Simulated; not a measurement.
# Pb5Si6S2, r2SCAN: a self-consistent calculation at fixed positions

Program: an electronic-structure code (development build), plane waves with its own PAW datasets. The cell is a known structure type with other elements put in, at an estimated volume. It was generated, and needn't be a real material.

## Input

Lengths are in Å, energies in eV and positions fractional. Keys for the starting density, mixing and convergence are left out.

```yaml
crystal:
  lattice:
    - [0.0, 3.81207, 0.0]
    - [6.159282, -1.906035, 0.0]
    - [1.748647, 0.0, -12.379529]
  atoms:
    - { symbol: Pb, position: [0.0, 0.0, 0.0] }
    - { symbol: Si, position: [0.3637, 0.7274, 0.936] }
    - { symbol: Si, position: [0.6363, 0.2726, 0.064] }
    - { symbol: Si, position: [0.1185, 0.237, 0.7957] }
    - { symbol: Si, position: [0.8815, 0.763, 0.2043] }
    - { symbol: Pb, position: [0.1266, 0.2532, 0.5367] }
    - { symbol: Pb, position: [0.8734, 0.7468, 0.4633] }
    - { symbol: Pb, position: [0.2164, 0.4328, 0.2394] }
    - { symbol: Pb, position: [0.7836, 0.5672, 0.7606] }
    - { symbol: S, position: [0.2803, 0.5606, 0.4057] }
    - { symbol: S, position: [0.7197, 0.4394, 0.5943] }
    - { symbol: Si, position: [0.4266, 0.8532, 0.6435] }
    - { symbol: Si, position: [0.5734, 0.1468, 0.3565] }
kpoints:
  mp_grid: { grid: [5, 3, 2], shift: [0.0, 0.0, 0.5] }
magnetization:
  spin_polarized: false
scf:
  occupations: { method: fermi_dirac, width: 0.0182 }
  lower_state_search: "off"
hamiltonian:
  pseudopotentials: { kind: paw }
  xc: r2scan
basis:
  ecutwfc: 500
```

## Result

- Free energy: -65233.5614 eV per cell, -5017.9663 eV per atom (its zero depends on the PAW datasets)
- Energy extrapolated to zero smearing: -65233.5575 eV per cell
- Valence electrons: 106
- k-points at the start of the run: 15
- Spin: not polarised

Electrons near each atom are the smooth valence density's integral over a sphere (radii in Å: Pb 1.40, Si 1.40, S 1.32). The spheres may overlap, only waves up to 11 Å⁻¹ are summed, and the values aren't ionic charges.

| Atom | Electrons |
|---|---|
| Pb 1 | 12.26 |
| Si 2 | 2.87 |
| Si 3 | 2.87 |
| Si 4 | 2.94 |
| Si 5 | 2.94 |
| Pb 6 | 12.43 |
| Pb 7 | 12.43 |
| Pb 8 | 12.27 |
| Pb 9 | 12.27 |
| S 10 | 5.97 |
| S 11 | 5.97 |
| Si 12 | 2.92 |
| Si 13 | 2.92 |

Long-wave Fourier components of the smooth valence density, as its integral over the cell times exp(-iG·r), in electrons:

| h k l | d, Å | Re | Im |
|---|---|---|---|
| 0 0 1 | 12.380 | -16.0 | 0.00 |
| 0 0 2 | 6.190 | 10.9 | 0.00 |
| 0 1 0 | 6.099 | -15.9 | 0.00 |
| 0 1 1 | 5.802 | 12.6 | 0.00 |
| 0 1 -1 | 5.191 | 17.0 | 0.00 |
| 0 1 2 | 4.684 | 14.1 | 0.00 |
| 0 0 3 | 4.127 | -5.55 | 0.00 |
| 0 1 -2 | 4.069 | 32.8 | 0.00 |
| 0 1 3 | 3.664 | 27.6 | 0.00 |
| 1 0 0 | 3.639 | 21.3 | 0.00 |
| 1 -1 0 | 3.639 | 21.3 | 0.00 |
| 1 0 1 | 3.531 | -15.3 | 0.00 |
| 1 -1 -1 | 3.531 | -15.3 | 0.00 |
| 1 0 -1 | 3.452 | 12.4 | 0.00 |

This state isn't known to be the ground state.
